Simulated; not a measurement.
# Nb8Br4N4, PBE: a self-consistent calculation at fixed positions

Program: an electronic-structure code (development build), plane waves with its own PAW datasets. The cell is a known structure type with other elements put in, then strained and with its atoms displaced. It was generated, and needn't be a real material.

## Input

Lengths are in Å, energies in eV and positions fractional. Keys for the starting density, mixing and convergence are left out.

```yaml
crystal:
  lattice:
    - [6.426774, 0.044958, -0.044533]
    - [0.054167, 7.740084, -0.012935]
    - [-0.043103, -0.010391, 6.226443]
  atoms:
    - { symbol: Nb, position: [0.38095, 0.325293, 0.672116] }
    - { symbol: Nb, position: [0.621196, 0.676602, 0.171276] }
    - { symbol: Nb, position: [0.116354, 0.823175, 0.178332] }
    - { symbol: Nb, position: [0.880724, 0.170794, 0.673197] }
    - { symbol: Nb, position: [0.027734, 0.446001, 0.326467] }
    - { symbol: Nb, position: [0.97058, 0.549036, 0.821962] }
    - { symbol: Nb, position: [0.463606, 0.951729, 0.822585] }
    - { symbol: Nb, position: [0.525953, 0.056908, 0.332502] }
    - { symbol: Br, position: [0.587702, 0.610106, 0.621108] }
    - { symbol: Br, position: [0.416005, 0.366533, 0.124923] }
    - { symbol: Br, position: [0.917781, 0.118041, 0.126382] }
    - { symbol: Br, position: [0.082872, 0.886426, 0.62926] }
    - { symbol: "N", position: [0.079452, 0.377932, 0.625247] }
    - { symbol: "N", position: [0.927843, 0.620693, 0.130352] }
    - { symbol: "N", position: [0.417085, 0.874749, 0.122564] }
    - { symbol: "N", position: [0.577095, 0.126565, 0.625878] }
kpoints:
  mp_grid: { grid: [3, 3, 3], shift: [0.5, 0.5, 0.5] }
magnetization:
  spin_polarized: false
scf:
  occupations: { method: fermi_dirac }
  lower_state_search: "off"
hamiltonian:
  pseudopotentials: { kind: paw }
  xc: pbe
basis:
  ecutwfc: 420
```

## Result

- Free energy: -49085.4287 eV per cell, -3067.8393 eV per atom (its zero depends on the PAW datasets)
- Energy extrapolated to zero smearing: -49085.1140 eV per cell
- Valence electrons: 152
- k-points at the start of the run: 14
- Spin: not polarised

Electrons near each atom are the smooth valence density's integral over a sphere (radii in Å: Nb 1.40, Br 1.40, N 1.02). The spheres may overlap, only waves up to 11 Å⁻¹ are summed, and the values aren't ionic charges.

| Atom | Electrons |
|---|---|
| Nb 1 | 11.60 |
| Nb 2 | 11.46 |
| Nb 3 | 11.52 |
| Nb 4 | 11.50 |
| Nb 5 | 11.67 |
| Nb 6 | 11.60 |
| Nb 7 | 11.56 |
| Nb 8 | 11.59 |
| Br 9 | 6.14 |
| Br 10 | 6.12 |
| Br 11 | 6.14 |
| Br 12 | 6.17 |
| N 13 | 5.27 |
| N 14 | 5.26 |
| N 15 | 5.20 |
| N 16 | 5.30 |

Long-wave Fourier components of the smooth valence density, as its integral over the cell times exp(-iG·r), in electrons:

| h k l | d, Å | Re | Im |
|---|---|---|---|
| 0 1 0 | 7.739 | 0.33 | -1.50 |
| 1 0 0 | 6.426 | 0.53 | -0.58 |
| 0 0 1 | 6.226 | -1.22 | 0.26 |
| 1 1 0 | 4.978 | -22.3 | 0.24 |
| 1 -1 0 | 4.910 | -21.9 | -1.84 |
| 0 1 -1 | 4.859 | -19.1 | 20.8 |
| 0 1 1 | 4.844 | 19.2 | 21.4 |
| 1 0 -1 | 4.503 | 0.09 | 0.27 |
| 1 0 1 | 4.441 | 0.45 | -0.66 |
| 1 1 -1 | 3.913 | 3.34 | -7.85 |
| 1 -1 -1 | 3.872 | 3.93 | -6.91 |
| 0 2 0 | 3.870 | 8.57 | -0.53 |
| 1 1 1 | 3.864 | -3.19 | -7.37 |
| 1 -1 1 | 3.840 | -3.58 | -6.99 |

This state isn't known to be the ground state.
